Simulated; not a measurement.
# Ni12W3, revPBE: a self-consistent calculation at fixed positions

Program: an electronic-structure code (development build), plane waves with its own PAW datasets. The cell is a slab in vacuum. It was generated, and needn't be a real material.

## Input

Lengths are in Å, energies in eV and positions fractional. Keys for the starting density, mixing and convergence are left out.

```yaml
crystal:
  lattice:
    - [3.549303, 0.0, 0.0]
    - [-1.689116, -4.16741, 0.0]
    - [0.0, 0.0, 28.09547001]
  atoms:
    - { symbol: Ni, position: [0.82461, 0.644455, 0.38909405] }
    - { symbol: Ni, position: [0.300625, 0.675773, 0.52872661] }
    - { symbol: Ni, position: [0.785814, 0.68708, 0.66898393] }
    - { symbol: Ni, position: [0.395439, 0.817512, 0.32967832] }
    - { symbol: Ni, position: [0.886931, 0.849039, 0.46707789] }
    - { symbol: Ni, position: [0.407664, 0.89346, 0.61543388] }
    - { symbol: Ni, position: [0.712773, 0.432189, 0.30253988] }
    - { symbol: Ni, position: [0.1743, 0.439762, 0.43662533] }
    - { symbol: Ni, position: [0.738364, 0.504818, 0.58495945] }
    - { symbol: Ni, position: [0.075197, 0.204471, 0.35783374] }
    - { symbol: Ni, position: [0.575834, 0.245423, 0.50255412] }
    - { symbol: Ni, position: [0.107442, 0.276858, 0.64809245] }
    - { symbol: W, position: [0.485754, 0.997311, 0.41681717] }
    - { symbol: W, position: [0.020113, 0.022116, 0.54688938] }
    - { symbol: W, position: [0.477167, 0.091777, 0.69746013] }
kpoints:
  mp_grid: { grid: [6, 4, 1], shift: [0.0, 0.5, 0.0] }
magnetization:
  spin_polarized: false
scf:
  occupations: { method: cold, width: 0.0795 }
  lower_state_search: "off"
hamiltonian:
  pseudopotentials: { kind: paw }
  xc: revpbe
efield:
  axis: 3
  dipole_correction: true
  amplitude: -0.167
basis:
  ecutwfc: 420
```

## Result

- Free energy: -101294.4445 eV per cell, -6752.9630 eV per atom (its zero depends on the PAW datasets)
- Energy extrapolated to zero smearing: -101294.4464 eV per cell
- Valence electrons: 258
- k-points at the start of the run: 12
- Spin: not polarised

Electrons near each atom are the smooth valence density's integral over a sphere (radii in Å: Ni 1.38, W 1.40). The spheres may overlap, only waves up to 11 Å⁻¹ are summed, and the values aren't ionic charges.

| Atom | Electrons |
|---|---|
| Ni 1 | 18.23 |
| Ni 2 | 18.26 |
| Ni 3 | 17.86 |
| Ni 4 | 17.59 |
| Ni 5 | 18.42 |
| Ni 6 | 17.97 |
| Ni 7 | 17.28 |
| Ni 8 | 18.12 |
| Ni 9 | 17.90 |
| Ni 10 | 17.83 |
| Ni 11 | 18.19 |
| Ni 12 | 18.01 |
| W 13 | 12.78 |
| W 14 | 12.82 |
| W 15 | 12.35 |

Long-wave Fourier components of the smooth valence density, as the integral over the cell of the density times exp(-iG·r), in electrons:

| h k l | d, Å | Re | Im |
|---|---|---|---|
| 0 0 1 | 28.096 | -187 | -3.99 |
| 0 0 2 | 14.048 | 42.4 | 4.20 |
| 0 0 3 | 9.365 | 50.1 | -1.75 |
| 0 0 4 | 7.024 | -39.3 | 1.40 |
| 0 0 5 | 5.619 | -16.7 | -4.47 |
| 0 0 6 | 4.683 | 38.7 | 5.45 |
| 0 1 0 | 4.167 | -8.87 | 13.0 |
| 0 1 1 | 4.122 | 4.41 | -1.22 |
| 0 1 -1 | 4.122 | 5.85 | -23.6 |
| 0 0 7 | 4.014 | -13.4 | 1.09 |
| 0 1 2 | 3.995 | 2.90 | 3.49 |
| 0 1 -2 | 3.995 | 0.25 | 14.2 |
| 0 1 3 | 3.808 | -5.86 | -9.61 |
| 0 1 -3 | 3.808 | -2.10 | 7.46 |

This state isn't known to be the ground state. Spin polarisation was switched off, and a magnetic state may lie much lower.
